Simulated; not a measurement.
# Cu2Ti4S8, a composed functional: a self-consistent calculation at fixed positions

Program: an electronic-structure code (development build), plane waves with its own PAW datasets. The cell is strained, with displaced atoms. It was generated, and needn't be a real material.

## Input

Lengths are in Å, energies in eV and positions fractional. Keys for the starting density, mixing and convergence are left out.

```yaml
crystal:
  lattice:
    - [0.239496, 5.001417, 4.874698]
    - [5.228238, 0.060075, 5.05412]
    - [5.267665, 5.220265, 0.020649]
  atoms:
    - { symbol: Cu, position: [0.051172, 0.148835, 0.15482] }
    - { symbol: Cu, position: [0.855957, 0.882056, 0.894772] }
    - { symbol: Ti, position: [0.4875, 0.484665, 0.488192] }
    - { symbol: Ti, position: [0.003296, 0.520934, 0.525534] }
    - { symbol: Ti, position: [0.554855, 0.466186, 0.988386] }
    - { symbol: Ti, position: [0.481991, 0.009224, 0.493266] }
    - { symbol: S, position: [0.247521, 0.251619, 0.244028] }
    - { symbol: S, position: [0.269003, 0.735812, 0.744069] }
    - { symbol: S, position: [0.258701, 0.246769, 0.761843] }
    - { symbol: S, position: [0.742535, 0.243509, 0.734703] }
    - { symbol: S, position: [0.676294, 0.253727, 0.282584] }
    - { symbol: S, position: [0.746405, 0.732856, 0.755675] }
    - { symbol: S, position: [0.231082, 0.721833, 0.256196] }
    - { symbol: S, position: [0.720098, 0.761682, 0.270905] }
kpoints:
  mp_grid: { grid: [3, 3, 3], shift: [0.0, 0.0, 0.0] }
magnetization:
  spin_polarized: false
scf:
  occupations: { method: tetrahedron }
  lower_state_search: "off"
hamiltonian:
  pseudopotentials: { kind: paw }
  xc:
    exchange: { pbe: { weight: 1.0, kappa: 0.479, mu: 0.2332 } }
    correlation: pbe
basis:
  ecutwfc: 420
```

## Result

- Free energy: -30455.3097 eV per cell, -2175.3793 eV per atom (its zero depends on the PAW datasets)
- Valence electrons: 134
- k-points at the start of the run: 14
- Spin: not polarised

Electrons near each atom are the smooth valence density's integral over a sphere (radii in Å: Cu 1.40, Ti 1.40, S 1.32). The spheres may overlap, only waves up to 11 Å⁻¹ are summed, and the values aren't ionic charges.

| Atom | Electrons |
|---|---|
| Cu 1 | 18.71 |
| Cu 2 | 18.84 |
| Ti 3 | 11.08 |
| Ti 4 | 11.13 |
| Ti 5 | 11.04 |
| Ti 6 | 11.12 |
| S 7 | 5.31 |
| S 8 | 5.36 |
| S 9 | 5.42 |
| S 10 | 5.44 |
| S 11 | 5.91 |
| S 12 | 5.52 |
| S 13 | 5.48 |
| S 14 | 5.41 |

Long-wave Fourier components of the smooth valence density, as its integral over the cell times exp(-iG·r), in electrons:

| h k l | d, Å | Re | Im |
|---|---|---|---|
| 1 1 1 | 5.950 | -1.06 | -5.74 |
| 0 0 1 | 5.920 | 1.65 | -2.40 |
| 0 1 0 | 5.866 | 1.94 | -4.74 |
| 1 0 0 | 5.590 | 4.32 | 8.83 |
| 0 1 1 | 5.119 | -2.91 | -2.97 |
| 1 0 1 | 5.073 | 4.86 | 7.32 |
| 1 1 0 | 4.949 | 3.26 | 4.66 |
| 1 1 2 | 3.708 | -30.5 | 6.49 |
| 1 2 1 | 3.633 | -31.1 | 9.97 |
| 0 1 -1 | 3.603 | 31.2 | 2.02 |
| 1 -1 0 | 3.507 | 27.0 | 4.43 |
| 1 0 -1 | 3.487 | 28.8 | 13.7 |
| 2 1 1 | 3.485 | -28.6 | -7.92 |
| 1 2 2 | 3.150 | -35.6 | -5.18 |

This state isn't known to be the ground state.
